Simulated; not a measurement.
# Rb2FeMoO6, PBE +U: a self-consistent calculation at fixed positions

Program: an electronic-structure code (development build), plane waves with its own PAW datasets. The cell is a known structure type with other elements put in, then strained and with its atoms displaced. It was generated, and needn't be a real material.

## Input

Lengths are in Å, energies in eV and positions fractional. Keys for the starting density, mixing and convergence are left out.

```yaml
crystal:
  lattice:
    - [0.023207, 4.256825, 4.206852]
    - [4.309824, -0.02888, 4.258939]
    - [4.281922, 4.281011, -0.000978]
  atoms:
    - { symbol: Rb, position: [0.262603, 0.21311, 0.237225] }
    - { symbol: Rb, position: [0.717505, 0.738648, 0.773021] }
    - { symbol: Fe, position: [0.49858, 0.484021, 0.524876] }
    - { symbol: Mo, position: [0.968376, 0.000446, 0.030299] }
    - { symbol: O, position: [0.772359, 0.216271, 0.308428] }
    - { symbol: O, position: [0.191176, 0.77927, 0.2537] }
    - { symbol: O, position: [0.270651, 0.71295, 0.764725] }
    - { symbol: O, position: [0.759164, 0.245204, 0.733895] }
    - { symbol: O, position: [0.227245, 0.232817, 0.802186] }
    - { symbol: O, position: [0.805369, 0.727418, 0.225073] }
kpoints:
  mp_grid: { grid: [4, 4, 4], shift: [0.0, 0.0, 0.0] }
magnetization:
  spin_polarized: false
scf:
  occupations: { method: gaussian, width: 0.0152 }
hamiltonian:
  pseudopotentials: { kind: paw }
  xc: pbe
  hubbard:
    projectors: all-electron-ortho-atomic
    sites: [{ species: Fe, l: d, u_eff: 3.34 }]
basis:
  ecutwfc: 420
```

## Result

- Free energy: -19369.2929 eV per cell, -1936.9293 eV per atom (its zero depends on the PAW datasets)
- Energy extrapolated to zero smearing: -19369.2919 eV per cell
- Valence electrons: 84
- k-points at the start of the run: 36
- Spin: not polarised

Electrons near each atom are the smooth valence density's integral over a sphere (radii in Å: Rb 1.40, Fe 1.40, Mo 1.40, O 0.95). The spheres may overlap, only waves up to 11 Å⁻¹ are summed, and the values aren't ionic charges.

| Atom | Electrons |
|---|---|
| Rb 1 | 7.51 |
| Rb 2 | 7.50 |
| Fe 3 | 15.31 |
| Mo 4 | 12.76 |
| O 5 | 5.49 |
| O 6 | 5.56 |
| O 7 | 5.45 |
| O 8 | 5.50 |
| O 9 | 5.50 |
| O 10 | 5.58 |

Eigenvalues of the Hubbard occupation matrices (for one spin):

- Fe 3 3d: 0.21 0.29 0.79 0.91 0.98

Long-wave Fourier components of the smooth valence density, as its integral over the cell times exp(-iG·r), in electrons:

| h k l | d, Å | Re | Im |
|---|---|---|---|
| 0 1 0 | 4.969 | -1.08 | -1.44 |
| 0 0 1 | 4.926 | -1.16 | 0.22 |
| 1 1 1 | 4.924 | -5.02 | 0.87 |
| 1 0 0 | 4.888 | -0.12 | 1.92 |
| 0 1 1 | 4.284 | 21.3 | -3.94 |
| 1 0 1 | 4.283 | 20.7 | -9.93 |
| 1 1 0 | 4.233 | 21.6 | 2.34 |
| 1 -1 0 | 3.030 | 18.6 | -1.09 |
| 0 1 -1 | 3.030 | 17.2 | 9.02 |
| 1 2 1 | 3.029 | 17.9 | 2.47 |
| 1 1 2 | 3.027 | 18.4 | -2.08 |
| 1 0 -1 | 2.993 | 17.8 | 5.79 |
| 2 1 1 | 2.992 | 18.1 | -0.27 |
| 0 2 1 | 2.593 | -4.49 | -2.50 |

This state isn't known to be the ground state.
